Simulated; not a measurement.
# Si4Rh4, PBE with spin-orbit coupling: a self-consistent calculation at fixed positions

Program: an electronic-structure code (development build), plane waves with its own PAW datasets. The cell is a known structure type with other elements put in, then strained and with its atoms displaced. It was generated, and needn't be a real material.

## Input

Lengths are in Å, energies in eV and positions fractional. Keys for the starting density, mixing and convergence are left out.

```yaml
crystal:
  lattice:
    - [4.958525, -0.062661, 0.005461]
    - [-0.062661, 4.699633, -0.036546]
    - [0.005461, -0.036546, 4.76735]
  atoms:
    - { symbol: Si, position: [0.831677, 0.856793, 0.830634] }
    - { symbol: Si, position: [0.665316, 0.162478, 0.348445] }
    - { symbol: Si, position: [0.341048, 0.66001, 0.139375] }
    - { symbol: Si, position: [0.143401, 0.364134, 0.657798] }
    - { symbol: Rh, position: [0.116265, 0.149624, 0.131171] }
    - { symbol: Rh, position: [0.353782, 0.875532, 0.642516] }
    - { symbol: Rh, position: [0.636236, 0.342295, 0.840157] }
    - { symbol: Rh, position: [0.84307, 0.642448, 0.359919] }
kpoints:
  mp_grid: { grid: [4, 4, 4], shift: [0.5, 0.5, 0.5] }
magnetization:
  noncollinear: true
  spin_orbit: true
scf:
  occupations: { method: fermi_dirac, width: 0.0535 }
hamiltonian:
  pseudopotentials: { kind: paw_fr }
  xc: pbe
basis:
  ecutwfc: 420
```

## Result

- Free energy: -28167.7479 eV per cell, -3520.9685 eV per atom (its zero depends on the PAW datasets)
- Energy extrapolated to zero smearing: -28167.7411 eV per cell
- Valence electrons: 84
- k-points at the start of the run: 32
- Spin: spinor wavefunctions, with every site's spin moment under 0.01 μB

Electrons near each atom are the smooth valence density's integral over a sphere (radii in Å: Si 1.40, Rh 1.40). The spheres may overlap, only waves up to 11 Å⁻¹ are summed, and the values aren't ionic charges.

| Atom | Electrons |
|---|---|
| Si 1 | 3.65 |
| Si 2 | 3.68 |
| Si 3 | 3.44 |
| Si 4 | 3.57 |
| Rh 5 | 16.51 |
| Rh 6 | 16.50 |
| Rh 7 | 16.54 |
| Rh 8 | 16.52 |

Long-wave Fourier components of the smooth valence density, as its integral over the cell times exp(-iG·r), in electrons:

| h k l | d, Å | Re | Im |
|---|---|---|---|
| 1 0 0 | 4.957 | 0.65 | 2.09 |
| 0 0 1 | 4.767 | -0.66 | 2.00 |
| 0 1 0 | 4.698 | 1.65 | -2.19 |
| 1 -1 0 | 3.455 | -0.14 | -18.9 |
| 1 0 1 | 3.439 | 3.51 | -22.5 |
| 1 0 -1 | 3.433 | 0.41 | 19.9 |
| 0 1 -1 | 3.372 | -1.02 | -21.8 |
| 1 1 0 | 3.367 | 0.45 | -20.2 |
| 0 1 1 | 3.321 | 2.53 | -18.4 |
| 1 -1 1 | 2.814 | 13.3 | -14.6 |
| 1 -1 -1 | 2.781 | 6.80 | 21.1 |
| 1 1 -1 | 2.763 | 12.2 | -15.2 |
| 1 1 1 | 2.737 | 9.09 | 16.4 |
| 2 0 0 | 2.479 | -6.90 | -0.91 |

This state isn't known to be the ground state.
